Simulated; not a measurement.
# Si2DyNi2, a composed functional: a self-consistent calculation at fixed positions

Program: an electronic-structure code (development build), plane waves with its own PAW datasets. The cell is a known structure type with other elements put in, then strained and with its atoms displaced. It was generated, and needn't be a real material.

## Input

Lengths are in Å, energies in eV and positions fractional. Keys for the starting density, mixing and convergence are left out.

```yaml
crystal:
  lattice:
    - [-0.012431, 3.982139, 0.016208]
    - [3.947936, -0.012431, -0.010153]
    - [1.980185, 1.965006, -4.858172]
  atoms:
    - { symbol: Si, position: [0.366189, 0.297625, 0.244063] }
    - { symbol: Si, position: [0.6578, 0.675161, 0.690685] }
    - { symbol: Dy, position: [0.088167, 0.97083, 0.046072] }
    - { symbol: Ni, position: [0.730016, 0.298063, 0.500307] }
    - { symbol: Ni, position: [0.263706, 0.750004, 0.468057] }
kpoints:
  mp_grid: { grid: [5, 5, 4], shift: [0.5, 0.5, 0.0] }
magnetization:
  spin_polarized: false
scf:
  occupations: { method: gaussian, width: 0.0966 }
  lower_state_search: standard
hamiltonian:
  pseudopotentials: { kind: paw }
  xc: { exchange: r2scan, correlation: pbesol }
basis:
  ecutwfc: 500
```

## Result

- Free energy: -23608.4852 eV per cell, -4721.6970 eV per atom (its zero depends on the PAW datasets)
- Energy extrapolated to zero smearing: -23608.4532 eV per cell
- Valence electrons: 64
- k-points at the start of the run: 51
- Spin: not polarised

Electrons near each atom are the smooth valence density's integral over a sphere (radii in Å: Si 1.40, Dy 1.40, Ni 1.38). The spheres may overlap, only waves up to 11 Å⁻¹ are summed, and the values aren't ionic charges.

| Atom | Electrons |
|---|---|
| Si 1 | 4.03 |
| Si 2 | 3.91 |
| Dy 3 | 18.01 |
| Ni 4 | 18.14 |
| Ni 5 | 18.30 |

Long-wave Fourier components of the smooth valence density, as its integral over the cell times exp(-iG·r), in electrons:

| h k l | d, Å | Re | Im |
|---|---|---|---|
| 0 0 1 | 4.861 | -17.1 | -8.03 |
| 1 0 0 | 3.695 | 6.90 | -7.56 |
| 1 0 1 | 3.674 | 7.22 | -11.1 |
| 0 1 1 | 3.664 | 18.8 | -2.79 |
| 0 1 0 | 3.651 | 8.37 | 3.14 |
| 1 -1 0 | 2.812 | -14.7 | -12.8 |
| 1 1 1 | 2.795 | -15.2 | -6.05 |
| 1 0 -1 | 2.524 | 16.7 | -3.60 |
| 0 1 2 | 2.511 | 2.04 | -4.22 |
| 1 0 2 | 2.504 | 7.80 | -9.00 |
| 0 1 -1 | 2.499 | 11.9 | 4.51 |
| 1 -1 -1 | 2.444 | 32.4 | -2.92 |
| 0 0 2 | 2.430 | 31.1 | -1.51 |
| 1 1 0 | 2.425 | 33.3 | -7.05 |

This state isn't known to be the ground state.
